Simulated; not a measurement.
# SrSe, r2SCAN: a self-consistent calculation at fixed positions

Program: an electronic-structure code (development build), plane waves with its own PAW datasets. The cell is a known structure type with other elements put in, at an estimated volume. It was generated, and needn't be a real material.

## Input

Lengths are in Å, energies in eV and positions fractional. Keys for the starting density, mixing and convergence are left out.

```yaml
crystal:
  lattice:
    - [0.0, 3.039622, 3.039622]
    - [3.039622, 0.0, 3.039622]
    - [3.039622, 3.039622, 0.0]
  atoms:
    - { symbol: Sr, position: [0.0, 0.0, 0.0] }
    - { symbol: Se, position: [0.25, 0.25, 0.25] }
kpoints:
  mp_grid: { grid: [5, 5, 5], shift: [0.0, 0.0, 0.0] }
magnetization:
  spin_polarized: false
scf:
  occupations: { method: fermi_dirac, width: 0.0114 }
  lower_state_search: "off"
hamiltonian:
  pseudopotentials: { kind: paw }
  xc: r2scan
basis:
  ecutwfc: 500
```

## Result

- Free energy: -9035.7816 eV per cell, -4517.8908 eV per atom (its zero depends on the PAW datasets)
- Energy extrapolated to zero smearing: -9035.7816 eV per cell
- Valence electrons: 26
- k-points at the start of the run: 10
- Spin: not polarised

Electrons near each atom are the smooth valence density's integral over a sphere (radii in Å: Sr 1.40, Se 1.40). The spheres may overlap, only waves up to 11 Å⁻¹ are summed, and the values aren't ionic charges.

| Atom | Electrons |
|---|---|
| Sr 1 | 8.39 |
| Se 2 | 15.43 |

Long-wave Fourier components of the smooth valence density, as the integral over the cell of the density times exp(-iG·r), in electrons:

| h k l | d, Å | Re | Im |
|---|---|---|---|
| 0 0 1 | 3.510 | 5.50 | -12.2 |
| 0 1 0 | 3.510 | 5.50 | -12.2 |
| 1 0 0 | 3.510 | 5.50 | -12.2 |
| 1 1 1 | 3.510 | 5.50 | 12.2 |
| 0 1 1 | 3.040 | -6.30 | 0.00 |
| 1 0 1 | 3.040 | -6.30 | 0.00 |
| 1 1 0 | 3.040 | -6.30 | 0.00 |
| 0 1 -1 | 2.149 | 11.1 | 0.00 |
| 1 0 -1 | 2.149 | 11.1 | 0.00 |
| 1 1 2 | 2.149 | 11.1 | 0.00 |
| 1 2 1 | 2.149 | 11.1 | 0.00 |
| 1 -1 0 | 2.149 | 11.1 | 0.00 |
| 2 1 1 | 2.149 | 11.1 | 0.00 |
| 0 1 2 | 1.833 | 1.82 | 7.05 |

This state isn't known to be the ground state.
